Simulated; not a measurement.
# Ta2O5, r2SCAN: a self-consistent calculation at fixed positions

Program: an electronic-structure code (development build), plane waves with its own PAW datasets. The cell is strained, with displaced atoms. It was generated, and needn't be a real material.

## Input

Lengths are in Å, energies in eV and positions fractional. Keys for the starting density, mixing and convergence are left out.

```yaml
crystal:
  lattice:
    - [2.63290524, 2.37012702, 0.02329]
    - [2.63871783, -2.37659037, 0.00943175]
    - [1.80964081, -0.01866026, -5.60043895]
  atoms:
    - { symbol: Ta, position: [0.2399468, 0.22616602, 0.72169101] }
    - { symbol: Ta, position: [0.77022848, 0.76212061, 0.28219556] }
    - { symbol: O, position: [0.35722724, 0.04132683, 0.07505993] }
    - { symbol: O, position: [0.97168109, 0.64181235, 0.93917528] }
    - { symbol: O, position: [0.76630806, 0.41492409, 0.68387727] }
    - { symbol: O, position: [0.61040127, 0.21622448, 0.32368335] }
    - { symbol: O, position: [0.20064052, 0.7429192, 0.51856228] }
kpoints:
  mp_grid: { grid: [5, 5, 3], shift: [0.0, 0.0, 0.5] }
magnetization:
  spin_polarized: false
scf:
  occupations: { method: fermi_dirac, width: 0.0213 }
  lower_state_search: "off"
hamiltonian:
  pseudopotentials: { kind: paw }
  xc: r2scan
basis:
  ecutwfc: 500
```

## Result

- Free energy: -22733.0068 eV per cell, -3247.5724 eV per atom (its zero depends on the PAW datasets)
- Energy extrapolated to zero smearing: -22733.0068 eV per cell
- Valence electrons: 56
- k-points at the start of the run: 38
- Spin: not polarised

Electrons near each atom are the smooth valence density's integral over a sphere (radii in Å: Ta 1.40, O 0.95). The spheres may overlap, only waves up to 11 Å⁻¹ are summed, and the values aren't ionic charges.

| Atom | Electrons |
|---|---|
| Ta 1 | 11.81 |
| Ta 2 | 11.92 |
| O 3 | 5.72 |
| O 4 | 5.72 |
| O 5 | 5.99 |
| O 6 | 6.04 |
| O 7 | 5.89 |

Long-wave Fourier components of the smooth valence density, as its integral over the cell times exp(-iG·r), in electrons:

| h k l | d, Å | Re | Im |
|---|---|---|---|
| 0 0 1 | 5.612 | -3.78 | 0.34 |
| 0 1 0 | 3.452 | -0.09 | 0.25 |
| 1 0 0 | 3.450 | 1.35 | 0.33 |
| 0 1 1 | 3.264 | 11.6 | -6.84 |
| 1 0 1 | 3.247 | 11.9 | 5.02 |
| 0 0 2 | 2.806 | -6.55 | -0.97 |
| 1 0 -1 | 2.705 | -7.08 | -7.21 |
| 0 1 -1 | 2.697 | -4.99 | 7.12 |
| 1 1 1 | 2.605 | -2.69 | -0.56 |
| 1 1 0 | 2.513 | -8.88 | 1.49 |
| 0 1 2 | 2.445 | -3.24 | 7.60 |
| 1 0 2 | 2.431 | -3.57 | -7.20 |
| 1 -1 0 | 2.373 | -2.71 | -13.7 |
| 1 1 2 | 2.237 | -3.08 | 1.66 |

This state isn't known to be the ground state.
